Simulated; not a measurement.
# CrF6Mg, r2SCAN +U: a self-consistent calculation at fixed positions

Program: an electronic-structure code (development build), plane waves with its own PAW datasets. The cell matches entry 1525281 of the Crystallography Open Database, at 0.978 times its volume per atom.

## Input

Lengths are in Å, energies in eV and positions fractional. Keys for the starting density, mixing and convergence are left out.

```yaml
crystal:
  lattice:
    - [2.52622413, 1.45852103, 4.34782475]
    - [-2.52622413, 1.45852103, 4.34782475]
    - [0.0, -2.91703214, 4.34782475]
  atoms:
    - { symbol: Cr, position: [0.0, 0.0, 0.0] }
    - { symbol: F, position: [0.245, 0.655, 0.86] }
    - { symbol: F, position: [0.86, 0.245, 0.655] }
    - { symbol: F, position: [0.655, 0.86, 0.245] }
    - { symbol: F, position: [0.755, 0.345, 0.14] }
    - { symbol: F, position: [0.14, 0.755, 0.345] }
    - { symbol: F, position: [0.345, 0.14, 0.755] }
    - { symbol: Mg, position: [0.5, 0.5, 0.5] }
kpoints:
  mp_grid: { grid: [4, 4, 4], shift: [0.5, 0.5, 0.5] }
magnetization:
  spin_polarized: true
scf:
  occupations: { method: fermi_dirac }
hamiltonian:
  pseudopotentials: { kind: paw }
  xc: r2scan
  hubbard:
    projectors: all-electron-ortho-atomic
    sites: [{ species: Cr, l: d, u_eff: 1.72 }]
basis:
  ecutwfc: 500
```

## Result

- Free energy: -10174.2427 eV per cell, -1271.7803 eV per atom (its zero depends on the PAW datasets)
- Energy extrapolated to zero smearing: -10174.2421 eV per cell
- Valence electrons: 66
- k-points at the start of the run: 12
- Spin: collinear
- Total spin moment of the cell: about 2.0 μB

Electrons near each atom are the smooth valence density's integral over a sphere (radii in Å: Cr 1.40, F 0.96, Mg 1.40). The spheres may overlap, only waves up to 11 Å⁻¹ are summed, and the values aren't ionic charges. The spin moments are the program's own, from other spheres that don't overlap.

| Atom | Electrons | Spin moment, μB |
|---|---|---|
| Cr 1 | 14.92 | 1.67 |
| F 2 | 6.78 | 0.00 |
| F 3 | 6.78 | 0.00 |
| F 4 | 6.78 | 0.00 |
| F 5 | 6.78 | 0.00 |
| F 6 | 6.78 | 0.00 |
| F 7 | 6.78 | 0.00 |
| Mg 8 | 10.13 | 0.00 |

Eigenvalues of the Hubbard occupation matrices (spin up; spin down):

- Cr 1 3d: 0.28 0.32 0.32 0.96 0.96; 0.14 0.14 0.18 0.28 0.28

Long-wave Fourier components of the smooth valence density, as its integral over the cell times exp(-iG·r), in electrons:

| h k l | d, Å | Re | Im |
|---|---|---|---|
| 1 1 1 | 4.348 | 5.21 | 0.00 |
| 0 1 0 | 4.148 | 4.04 | 0.00 |
| 1 0 0 | 4.148 | 4.04 | 0.00 |
| 0 0 1 | 4.148 | 4.04 | 0.00 |
| 0 1 1 | 3.634 | 24.7 | 0.00 |
| 1 0 1 | 3.634 | 24.7 | 0.00 |
| 1 1 0 | 3.634 | 24.7 | 0.00 |
| 2 1 1 | 2.615 | 8.94 | 0.00 |
| 1 1 2 | 2.615 | 8.94 | 0.00 |
| 1 2 1 | 2.615 | 8.94 | 0.00 |
| 1 -1 0 | 2.526 | 1.59 | 0.00 |
| 0 1 -1 | 2.526 | 1.59 | 0.00 |
| 1 0 -1 | 2.526 | 1.59 | 0.00 |
| 2 2 1 | 2.241 | 0.86 | 0.00 |

This state isn't known to be the ground state.
